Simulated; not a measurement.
# Cu2B8Zr4, r2SCAN: a self-consistent calculation at fixed positions

Program: an electronic-structure code (development build), plane waves with its own PAW datasets. The cell is a known structure type with other elements put in, then strained and with its atoms displaced. It was generated, and needn't be a real material.

## Input

Lengths are in Å, energies in eV and positions fractional. Keys for the starting density, mixing and convergence are left out.

```yaml
crystal:
  lattice:
    - [3.208647, -0.091507, -0.077144]
    - [2.005369, -14.522708, -0.229397]
    - [0.076959, -0.043437, -3.141268]
  atoms:
    - { symbol: Cu, position: [0.723122, 0.493275, 0.748794] }
    - { symbol: Cu, position: [0.273985, 0.515102, 0.248661] }
    - { symbol: B, position: [0.518161, 0.053303, 0.723207] }
    - { symbol: B, position: [0.539075, 0.950451, 0.24596] }
    - { symbol: B, position: [0.255226, 0.597673, 0.719114] }
    - { symbol: B, position: [0.75692, 0.417784, 0.228277] }
    - { symbol: B, position: [0.8624, 0.229519, 0.789526] }
    - { symbol: B, position: [0.06014, 0.780436, 0.327268] }
    - { symbol: B, position: [0.647628, 0.764293, 0.784482] }
    - { symbol: B, position: [0.402893, 0.237674, 0.282031] }
    - { symbol: Zr, position: [0.288038, 0.357921, 0.737246] }
    - { symbol: Zr, position: [0.592132, 0.657164, 0.282024] }
    - { symbol: Zr, position: [0.970923, 0.903471, 0.760707] }
    - { symbol: Zr, position: [0.971494, 0.101508, 0.253373] }
kpoints:
  mp_grid: { grid: [6, 2, 6], shift: [0.0, 0.0, 0.5] }
magnetization:
  spin_polarized: false
scf:
  occupations: { method: fermi_dirac, width: 0.1116 }
  lower_state_search: "off"
hamiltonian:
  pseudopotentials: { kind: paw }
  xc: r2scan
basis:
  ecutwfc: 500
```

## Result

- Free energy: -31285.4471 eV per cell, -2234.6748 eV per atom (its zero depends on the PAW datasets)
- Energy extrapolated to zero smearing: -31285.2992 eV per cell
- Valence electrons: 110
- k-points at the start of the run: 36
- Spin: not polarised

Electrons near each atom are the smooth valence density's integral over a sphere (radii in Å: Cu 1.40, B 1.15, Zr 1.40). The spheres may overlap, only waves up to 11 Å⁻¹ are summed, and the values aren't ionic charges.

| Atom | Electrons |
|---|---|
| Cu 1 | 20.39 |
| Cu 2 | 20.30 |
| B 3 | 2.95 |
| B 4 | 3.03 |
| B 5 | 3.43 |
| B 6 | 3.45 |
| B 7 | 2.71 |
| B 8 | 2.83 |
| B 9 | 2.83 |
| B 10 | 2.72 |
| Zr 11 | 10.66 |
| Zr 12 | 10.91 |
| Zr 13 | 10.67 |
| Zr 14 | 10.50 |

Long-wave Fourier components of the smooth valence density, as its integral over the cell times exp(-iG·r), in electrons:

| h k l | d, Å | Re | Im |
|---|---|---|---|
| 0 1 0 | 14.456 | -30.2 | 1.47 |
| 0 2 0 | 7.228 | 32.3 | -1.42 |
| 0 3 0 | 4.819 | -21.5 | 0.49 |
| 0 4 0 | 3.614 | 11.5 | -0.19 |
| 1 1 0 | 3.202 | 11.9 | 1.61 |
| 1 0 0 | 3.164 | -1.89 | 1.14 |
| 0 0 1 | 3.138 | -2.14 | 0.12 |
| 1 2 0 | 3.090 | 1.48 | 4.69 |
| 0 1 1 | 3.082 | 4.94 | -1.41 |
| 0 1 -1 | 3.051 | -2.92 | -0.48 |
| 1 -1 0 | 2.990 | 19.7 | 6.85 |
| 0 2 1 | 2.905 | -20.3 | 2.53 |
| 0 5 0 | 2.891 | -32.9 | 3.50 |
| 1 3 0 | 2.869 | -1.14 | -4.24 |

This state isn't known to be the ground state.
